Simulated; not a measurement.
# BaH2I2, PBE: a self-consistent calculation at fixed positions

Program: an electronic-structure code (development build), plane waves with its own PAW datasets. The cell is a crystal's, with a point defect. It was generated, and needn't be a real material.

## Input

Lengths are in Å, energies in eV and positions fractional. Keys for the starting density, mixing and convergence are left out.

```yaml
crystal:
  lattice:
    - [4.888014, 0.045349, 0.019593]
    - [0.045349, 4.824068, -0.034061]
    - [0.031925, -0.0555, 7.9009]
  atoms:
    - { symbol: Ba, position: [0.483892, 0.012414, 0.813879] }
    - { symbol: H, position: [0.966343, 0.015722, 5.4e-05] }
    - { symbol: H, position: [0.494521, 0.493747, 0.008231] }
    - { symbol: I, position: [0.99801, 0.473582, 0.691609] }
    - { symbol: I, position: [0.430941, 0.022038, 0.322787] }
kpoints:
  mp_grid: { grid: [4, 4, 3], shift: [0.0, 0.5, 0.0] }
magnetization:
  spin_polarized: false
scf:
  occupations: { method: fermi_dirac }
  lower_state_search: "off"
hamiltonian:
  pseudopotentials: { kind: paw }
  xc: pbe
basis:
  ecutwfc: 420
```

## Result

- Free energy: -21007.1923 eV per cell, -4201.4385 eV per atom (its zero depends on the PAW datasets)
- Energy extrapolated to zero smearing: -21007.0803 eV per cell
- Valence electrons: 46
- k-points at the start of the run: 24
- Spin: not polarised

Electrons near each atom are the smooth valence density's integral over a sphere (radii in Å: Ba 1.40, H 0.66, I 1.40). The spheres may overlap, only waves up to 11 Å⁻¹ are summed, and the values aren't ionic charges.

| Atom | Electrons |
|---|---|
| Ba 1 | 7.31 |
| H 2 | 0.50 |
| H 3 | 0.50 |
| I 4 | 15.06 |
| I 5 | 14.94 |

Long-wave Fourier components of the smooth valence density, as its integral over the cell times exp(-iG·r), in electrons:

| h k l | d, Å | Re | Im |
|---|---|---|---|
| 0 0 1 | 7.900 | -7.31 | 7.90 |
| 1 0 0 | 4.887 | -4.82 | -6.03 |
| 0 1 0 | 4.823 | 6.08 | -4.75 |
| 1 0 1 | 4.172 | -5.94 | 19.5 |
| 0 1 -1 | 4.143 | 0.18 | 19.2 |
| 1 0 -1 | 4.141 | 2.87 | -15.0 |
| 0 1 1 | 4.091 | 1.75 | -16.6 |
| 0 0 2 | 3.950 | -18.6 | 5.16 |
| 1 1 0 | 3.466 | -24.7 | -5.24 |
| 1 -1 0 | 3.401 | -23.0 | -4.84 |
| 1 1 -1 | 3.179 | 9.04 | 6.31 |
| 1 1 1 | 3.169 | 7.21 | -2.02 |
| 1 -1 1 | 3.142 | 1.56 | -3.26 |
| 1 -1 -1 | 3.106 | 13.4 | 6.95 |

This state isn't known to be the ground state.
